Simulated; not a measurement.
# Fe2C2O6, r2SCAN +U: a self-consistent calculation at fixed positions

Program: an electronic-structure code (development build), plane waves with its own PAW datasets. The cell is a slab in vacuum. It was generated, and needn't be a real material.

## Input

Lengths are in Å, energies in eV and positions fractional. Keys for the starting density, mixing and convergence are left out.

```yaml
crystal:
  lattice:
    - [4.445578, 0.0, 0.0]
    - [0.003539, 5.000317, 0.0]
    - [0.0, 0.0, 19.403292]
  atoms:
    - { symbol: Fe, position: [0.319593, 0.257582, 0.52234287], spin: 4.0 }
    - { symbol: Fe, position: [0.824437, 0.74334, 0.52541102], spin: -4.0 }
    - { symbol: C, position: [0.328513, 0.802385, 0.43806999] }
    - { symbol: C, position: [0.821007, 0.311036, 0.44370962] }
    - { symbol: O, position: [0.154701, 0.937699, 0.48638984] }
    - { symbol: O, position: [0.637964, 0.799057, 0.43991144] }
    - { symbol: O, position: [0.672558, 0.081532, 0.55957305] }
    - { symbol: O, position: [0.469904, 0.597078, 0.56193001] }
    - { symbol: O, position: [0.531622, 0.302684, 0.44265642] }
    - { symbol: O, position: [0.971379, 0.431032, 0.48757608] }
kpoints:
  mp_grid: { grid: [4, 4, 1], shift: [0.0, 0.5, 0.0] }
magnetization:
  spin_polarized: true
scf:
  occupations: { method: fermi_dirac }
hamiltonian:
  pseudopotentials: { kind: paw }
  xc: r2scan
  hubbard:
    projectors: all-electron-ortho-atomic
    sites: [{ species: Fe, l: d, u_eff: 3.88 }]
efield:
  axis: 3
  dipole_correction: true
  amplitude: 0.056
basis:
  ecutwfc: 500
```

## Result

- Free energy: -12871.4143 eV per cell, -1287.1414 eV per atom (its zero depends on the PAW datasets)
- Energy extrapolated to zero smearing: -12871.3856 eV per cell
- Valence electrons: 76
- k-points at the start of the run: 8
- Spin: collinear
- Total spin moment of the cell: about 0.0 μB

Electrons near each atom are the smooth valence density's integral over a sphere (radii in Å: Fe 1.40, C 1.06, O 0.95). The spheres may overlap, only waves up to 11 Å⁻¹ are summed, and the values aren't ionic charges. The spin moments are the program's own, from other spheres that don't overlap.

| Atom | Electrons | Spin moment, μB |
|---|---|---|
| Fe 1 | 16.30 | 3.66 |
| Fe 2 | 16.41 | -3.66 |
| C 3 | 4.30 | 0.13 |
| C 4 | 5.16 | -0.18 |
| O 5 | 5.95 | 0.06 |
| O 6 | 5.84 | 0.04 |
| O 7 | 5.62 | 0.15 |
| O 8 | 5.63 | 0.04 |
| O 9 | 5.99 | -0.04 |
| O 10 | 6.18 | -0.05 |

Long-wave Fourier components of the smooth valence density, as its integral over the cell times exp(-iG·r), in electrons:

| h k l | d, Å | Re | Im |
|---|---|---|---|
| 0 0 1 | 19.403 | -72.6 | 1.07 |
| 0 0 2 | 9.702 | 63.1 | -2.38 |
| 0 0 3 | 6.468 | -49.4 | 4.05 |
| 0 1 0 | 5.000 | -1.07 | 0.42 |
| 0 0 4 | 4.851 | 34.2 | -6.04 |
| 0 1 1 | 4.842 | 0.83 | -0.38 |
| 0 1 -1 | 4.842 | 1.27 | -0.10 |
| 1 0 0 | 4.446 | -8.22 | 5.32 |
| 0 1 2 | 4.445 | -0.53 | -0.01 |
| 0 1 -2 | 4.445 | -1.47 | -0.48 |
| 1 0 1 | 4.333 | 6.87 | -5.06 |
| 1 0 -1 | 4.333 | 7.15 | -4.30 |
| 1 0 2 | 4.042 | -3.40 | 3.63 |
| 1 0 -2 | 4.042 | -3.94 | 2.19 |

This state isn't known to be the ground state.
